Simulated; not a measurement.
# OsYb, PBE: a self-consistent calculation at fixed positions

Program: an electronic-structure code (development build), plane waves with its own PAW datasets. The cell is a known structure type with other elements put in, then strained and with its atoms displaced. It was generated, and needn't be a real material.

## Input

Lengths are in Å, energies in eV and positions fractional. Keys for the starting density, mixing and convergence are left out.

```yaml
crystal:
  lattice:
    - [3.335071, -0.001069, -0.011893]
    - [-0.001069, 3.363097, -0.011708]
    - [-0.011893, -0.011708, 3.36495]
  atoms:
    - { symbol: Os, position: [0.465226, 0.473706, 0.512353] }
    - { symbol: Yb, position: [0.991737, 0.980445, 0.026329] }
kpoints:
  mp_grid: { grid: [5, 5, 5], shift: [0.5, 0.5, 0.5] }
magnetization:
  spin_polarized: false
scf:
  occupations: { method: fermi_dirac }
  lower_state_search: "off"
hamiltonian:
  pseudopotentials: { kind: paw }
  xc: pbe
basis:
  ecutwfc: 420
```

## Result

- Free energy: -25178.9860 eV per cell, -12589.4930 eV per atom (its zero depends on the PAW datasets)
- Energy extrapolated to zero smearing: -25178.9090 eV per cell
- Valence electrons: 40
- k-points at the start of the run: 63
- Spin: not polarised

Electrons near each atom are the smooth valence density's integral over a sphere (radii in Å: Os 1.40, Yb 1.40). The spheres may overlap, only waves up to 11 Å⁻¹ are summed, and the values aren't ionic charges.

| Atom | Electrons |
|---|---|
| Os 1 | 14.77 |
| Yb 2 | 22.34 |

Long-wave Fourier components of the smooth valence density, as its integral over the cell times exp(-iG·r), in electrons:

| h k l | d, Å | Re | Im |
|---|---|---|---|
| 0 0 1 | 3.365 | 7.15 | -2.11 |
| 0 1 0 | 3.363 | 7.37 | 0.47 |
| 1 0 0 | 3.335 | 7.58 | -1.29 |
| 0 1 -1 | 2.387 | 20.0 | 5.61 |
| 1 0 -1 | 2.377 | 20.1 | 4.98 |
| 0 1 1 | 2.370 | 20.6 | 0.01 |
| 1 -1 0 | 2.369 | 20.6 | -0.62 |
| 1 1 0 | 2.367 | 19.9 | 4.94 |
| 1 0 1 | 2.360 | 20.4 | -0.61 |
| 1 1 -1 | 1.945 | 6.49 | 1.69 |
| 1 -1 -1 | 1.937 | 6.63 | 0.45 |
| 1 -1 1 | 1.937 | 6.32 | -2.55 |
| 1 1 1 | 1.927 | 6.84 | -1.31 |
| 0 0 2 | 1.682 | 12.4 | -3.61 |

This state isn't known to be the ground state.
